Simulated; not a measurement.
# W3Ca6, PBE with spin-orbit coupling: a self-consistent calculation at fixed positions

Program: an electronic-structure code (development build), plane waves with its own PAW datasets. The cell is a known structure type with other elements put in, at an estimated volume. It was generated, and needn't be a real material.

## Input

Lengths are in Å, energies in eV and positions fractional. Keys for the starting density, mixing and convergence are left out.

```yaml
crystal:
  lattice:
    - [5.516703, 0.0, 0.0]
    - [-2.758352, 4.77761, 0.0]
    - [0.0, 0.0, 7.684553]
  atoms:
    - { symbol: W, position: [0.5, 0.5, 0.1667] }
    - { symbol: W, position: [0.0, 0.5, 0.83337] }
    - { symbol: W, position: [0.5, 0.0, 0.50003] }
    - { symbol: Ca, position: [0.8382, 0.1618, 0.1667] }
    - { symbol: Ca, position: [0.6764, 0.8382, 0.83337] }
    - { symbol: Ca, position: [0.8382, 0.6764, 0.50003] }
    - { symbol: Ca, position: [0.1618, 0.8382, 0.1667] }
    - { symbol: Ca, position: [0.3236, 0.1618, 0.83337] }
    - { symbol: Ca, position: [0.1618, 0.3236, 0.50003] }
kpoints:
  mp_grid: { grid: [4, 4, 3], shift: [0.0, 0.0, 0.5] }
magnetization:
  noncollinear: true
  spin_orbit: true
scf:
  occupations: { method: fermi_dirac }
hamiltonian:
  pseudopotentials: { kind: paw_fr }
  xc: pbe
basis:
  ecutwfc: 420
```

## Result

- Free energy: -42117.2763 eV per cell, -4679.6974 eV per atom (its zero depends on the PAW datasets)
- Energy extrapolated to zero smearing: -42117.0173 eV per cell
- Valence electrons: 102
- k-points at the start of the run: 8
- Spin: spinor wavefunctions, with every site's spin moment under 0.01 μB

Electrons near each atom are the smooth valence density's integral over a sphere (radii in Å: W 1.40, Ca 1.40). The spheres may overlap, only waves up to 11 Å⁻¹ are summed, and the values aren't ionic charges.

| Atom | Electrons |
|---|---|
| W 1 | 12.19 |
| W 2 | 12.19 |
| W 3 | 12.19 |
| Ca 4 | 8.73 |
| Ca 5 | 8.73 |
| Ca 6 | 8.73 |
| Ca 7 | 8.73 |
| Ca 8 | 8.73 |
| Ca 9 | 8.73 |

Long-wave Fourier components of the smooth valence density, as its integral over the cell times exp(-iG·r), in electrons:

| h k l | d, Å | Re | Im |
|---|---|---|---|
| 0 1 0 | 4.778 | -1.53 | 0.00 |
| 1 -1 0 | 4.778 | -1.53 | 0.00 |
| 1 0 0 | 4.778 | -1.53 | 0.00 |
| 0 1 1 | 4.057 | -5.79 | 0.00 |
| 0 1 -1 | 4.057 | -5.79 | 0.00 |
| 1 0 1 | 4.057 | 2.90 | 5.01 |
| 1 0 -1 | 4.057 | 2.90 | -5.01 |
| 1 -1 1 | 4.057 | 2.89 | -5.02 |
| 1 -1 -1 | 4.057 | 2.89 | 5.02 |
| 0 1 2 | 2.994 | 3.51 | 0.00 |
| 0 1 -2 | 2.994 | 3.51 | 0.00 |
| 1 0 2 | 2.994 | -1.75 | 3.04 |
| 1 0 -2 | 2.994 | -1.75 | -3.04 |
| 1 -1 2 | 2.994 | -1.75 | -3.04 |

This state isn't known to be the ground state.
